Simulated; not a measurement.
# Cs2SbAgCl6, r2SCAN: a self-consistent calculation at fixed positions

Program: an electronic-structure code (development build), plane waves with its own PAW datasets. The cell matches entry 1546185 of the Crystallography Open Database, at 1.026 times its volume per atom.

## Input

Lengths are in Å, energies in eV and positions fractional. Keys for the starting density, mixing and convergence are left out.

```yaml
crystal:
  lattice:
    - [0.0, 5.378152, 5.378152]
    - [5.378152, 0.0, 5.378152]
    - [5.378152, 5.378152, 0.0]
  atoms:
    - { symbol: Cs, position: [0.25, 0.25, 0.25] }
    - { symbol: Cs, position: [0.75, 0.75, 0.75] }
    - { symbol: Sb, position: [0.0, 0.0, 0.0] }
    - { symbol: Ag, position: [0.5, 0.5, 0.5] }
    - { symbol: Cl, position: [0.75373, 0.24627, 0.24627] }
    - { symbol: Cl, position: [0.24627, 0.75373, 0.24627] }
    - { symbol: Cl, position: [0.24627, 0.75373, 0.75373] }
    - { symbol: Cl, position: [0.75373, 0.24627, 0.75373] }
    - { symbol: Cl, position: [0.24627, 0.24627, 0.75373] }
    - { symbol: Cl, position: [0.75373, 0.75373, 0.24627] }
kpoints:
  mp_grid: { grid: [3, 3, 3], shift: [0.0, 0.0, 0.0] }
magnetization:
  spin_polarized: false
scf:
  occupations: { method: fermi_dirac }
  lower_state_search: "off"
hamiltonian:
  pseudopotentials: { kind: paw }
  xc: r2scan
basis:
  ecutwfc: 500
```

## Result

- Free energy: -31991.2576 eV per cell, -3199.1258 eV per atom (its zero depends on the PAW datasets)
- Energy extrapolated to zero smearing: -31991.2576 eV per cell
- Valence electrons: 94
- k-points at the start of the run: 4
- Spin: not polarised

Electrons near each atom are the smooth valence density's integral over a sphere (radii in Å: Cs 1.40, Sb 1.40, Ag 1.40, Cl 1.28). The spheres may overlap, only waves up to 11 Å⁻¹ are summed, and the values aren't ionic charges.

| Atom | Electrons |
|---|---|
| Cs 1 | 6.67 |
| Cs 2 | 6.67 |
| Sb 3 | 12.77 |
| Ag 4 | 17.86 |
| Cl 5 | 6.22 |
| Cl 6 | 6.22 |
| Cl 7 | 6.22 |
| Cl 8 | 6.22 |
| Cl 9 | 6.22 |
| Cl 10 | 6.22 |

Long-wave Fourier components of the smooth valence density, as its integral over the cell times exp(-iG·r), in electrons:

| h k l | d, Å | Re | Im |
|---|---|---|---|
| 0 0 1 | 6.210 | -3.48 | 0.00 |
| 0 1 0 | 6.210 | -3.48 | 0.00 |
| 1 0 0 | 6.210 | -3.48 | 0.00 |
| 1 1 1 | 6.210 | -3.48 | 0.00 |
| 0 1 1 | 5.378 | 27.8 | 0.00 |
| 1 0 1 | 5.378 | 27.8 | 0.00 |
| 1 1 0 | 5.378 | 27.8 | 0.00 |
| 0 1 -1 | 3.803 | 24.2 | 0.00 |
| 1 0 -1 | 3.803 | 24.2 | 0.00 |
| 1 1 2 | 3.803 | 24.2 | 0.00 |
| 1 2 1 | 3.803 | 24.2 | 0.00 |
| 1 -1 0 | 3.803 | 24.2 | 0.00 |
| 2 1 1 | 3.803 | 24.2 | 0.00 |
| 0 1 2 | 3.243 | -4.26 | 0.00 |

This state isn't known to be the ground state.
